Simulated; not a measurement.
# AuCl, RPBE: a self-consistent calculation at fixed positions

Program: an electronic-structure code (development build), plane waves with its own PAW datasets. The cell is a known structure type with other elements put in, at an estimated volume. It was generated, and needn't be a real material.

## Input

Lengths are in Å, energies in eV and positions fractional. Keys for the starting density, mixing and convergence are left out.

```yaml
crystal:
  lattice:
    - [0.0, 2.851386, 2.851386]
    - [2.851386, 0.0, 2.851386]
    - [2.851386, 2.851386, 0.0]
  atoms:
    - { symbol: Au, position: [0.0, 0.0, 0.0] }
    - { symbol: Cl, position: [0.25, 0.25, 0.25] }
kpoints:
  mp_grid: { grid: [6, 6, 6], shift: [0.0, 0.0, 0.0] }
magnetization:
  spin_polarized: false
scf:
  occupations: { method: fermi_dirac }
  lower_state_search: "off"
hamiltonian:
  pseudopotentials: { kind: paw }
  xc: rpbe
basis:
  ecutwfc: 420
```

## Result

- Free energy: -14246.1855 eV per cell, -7123.0927 eV per atom (its zero depends on the PAW datasets)
- Energy extrapolated to zero smearing: -14246.1830 eV per cell
- Valence electrons: 26
- k-points at the start of the run: 16
- Spin: not polarised

Electrons near each atom are the smooth valence density's integral over a sphere (radii in Å: Au 1.40, Cl 1.28). The spheres may overlap, only waves up to 11 Å⁻¹ are summed, and the values aren't ionic charges.

| Atom | Electrons |
|---|---|
| Au 1 | 17.86 |
| Cl 2 | 6.36 |

Long-wave Fourier components of the smooth valence density, as its integral over the cell times exp(-iG·r), in electrons:

| h k l | d, Å | Re | Im |
|---|---|---|---|
| 0 0 1 | 3.292 | 12.7 | -3.89 |
| 0 1 0 | 3.292 | 12.7 | -3.89 |
| 1 0 0 | 3.292 | 12.7 | -3.89 |
| 1 1 1 | 3.292 | 12.7 | 3.89 |
| 0 1 1 | 2.851 | 8.03 | 0.00 |
| 1 0 1 | 2.851 | 8.03 | 0.00 |
| 1 1 0 | 2.851 | 8.03 | 0.00 |
| 0 1 -1 | 2.016 | 8.67 | 0.00 |
| 1 0 -1 | 2.016 | 8.67 | 0.00 |
| 1 1 2 | 2.016 | 8.67 | 0.00 |
| 1 2 1 | 2.016 | 8.67 | 0.00 |
| 1 -1 0 | 2.016 | 8.67 | 0.00 |
| 2 1 1 | 2.016 | 8.67 | 0.00 |
| 0 1 2 | 1.720 | 5.33 | 0.71 |

This state isn't known to be the ground state.
